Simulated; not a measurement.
# Sr2ZnN2, r2SCAN: a self-consistent calculation at fixed positions

Program: an electronic-structure code (development build), plane waves with its own PAW datasets. The cell is a known structure type with other elements put in, at an estimated volume, with no exact symmetry. It was generated, and needn't be a real material.

## Input

Lengths are in Å, energies in eV and positions fractional. Keys for the starting density, mixing and convergence are left out.

```yaml
crystal:
  lattice:
    - [-0.00360923, 3.92413284, 0.00217797]
    - [3.92914727, -0.00360923, 0.00415347]
    - [1.95580414, 1.95660898, -6.61321983]
  atoms:
    - { symbol: Sr, position: [0.329762, 0.303931, 0.335543] }
    - { symbol: Sr, position: [0.669332, 0.661349, 0.694447] }
    - { symbol: Zn, position: [0.966173, 0.985057, 0.013875] }
    - { symbol: "N", position: [0.155719, 0.141635, 0.717955] }
    - { symbol: "N", position: [0.865407, 0.857658, 0.286029] }
kpoints:
  mp_grid: { grid: [5, 5, 3], shift: [0.0, 0.5, 0.0] }
magnetization:
  spin_polarized: false
scf:
  occupations: { method: fermi_dirac }
  lower_state_search: "off"
hamiltonian:
  pseudopotentials: { kind: paw }
  xc: r2scan
basis:
  ecutwfc: 500
```

## Result

- Free energy: -11208.8639 eV per cell, -2241.7728 eV per atom (its zero depends on the PAW datasets)
- Energy extrapolated to zero smearing: -11208.8636 eV per cell
- Valence electrons: 42
- k-points at the start of the run: 38
- Spin: not polarised

Electrons near each atom are the smooth valence density's integral over a sphere (radii in Å: Sr 1.40, Zn 1.40, N 1.02). The spheres may overlap, only waves up to 11 Å⁻¹ are summed, and the values aren't ionic charges.

| Atom | Electrons |
|---|---|
| Sr 1 | 8.07 |
| Sr 2 | 8.04 |
| Zn 3 | 11.80 |
| N 4 | 4.70 |
| N 5 | 4.77 |

Long-wave Fourier components of the smooth valence density, as the integral over the cell of the density times exp(-iG·r), in electrons:

| h k l | d, Å | Re | Im |
|---|---|---|---|
| 0 0 1 | 6.616 | 1.81 | -0.26 |
| 0 1 0 | 3.769 | 9.56 | 0.32 |
| 0 1 1 | 3.764 | 7.28 | -0.08 |
| 1 0 0 | 3.763 | 8.62 | 1.61 |
| 1 0 1 | 3.761 | 7.87 | 1.39 |
| 0 0 2 | 3.308 | -5.02 | -0.13 |
| 0 1 -1 | 2.937 | 10.9 | 3.24 |
| 1 0 -1 | 2.933 | 10.7 | 3.66 |
| 0 1 2 | 2.931 | 10.9 | -1.23 |
| 1 0 2 | 2.930 | 11.0 | -0.78 |
| 1 -1 0 | 2.779 | 22.8 | -0.37 |
| 1 1 1 | 2.774 | 22.6 | 1.41 |
| 1 -1 1 | 2.563 | 2.87 | 1.04 |
| 1 -1 -1 | 2.562 | 3.16 | 1.68 |

This state isn't known to be the ground state.
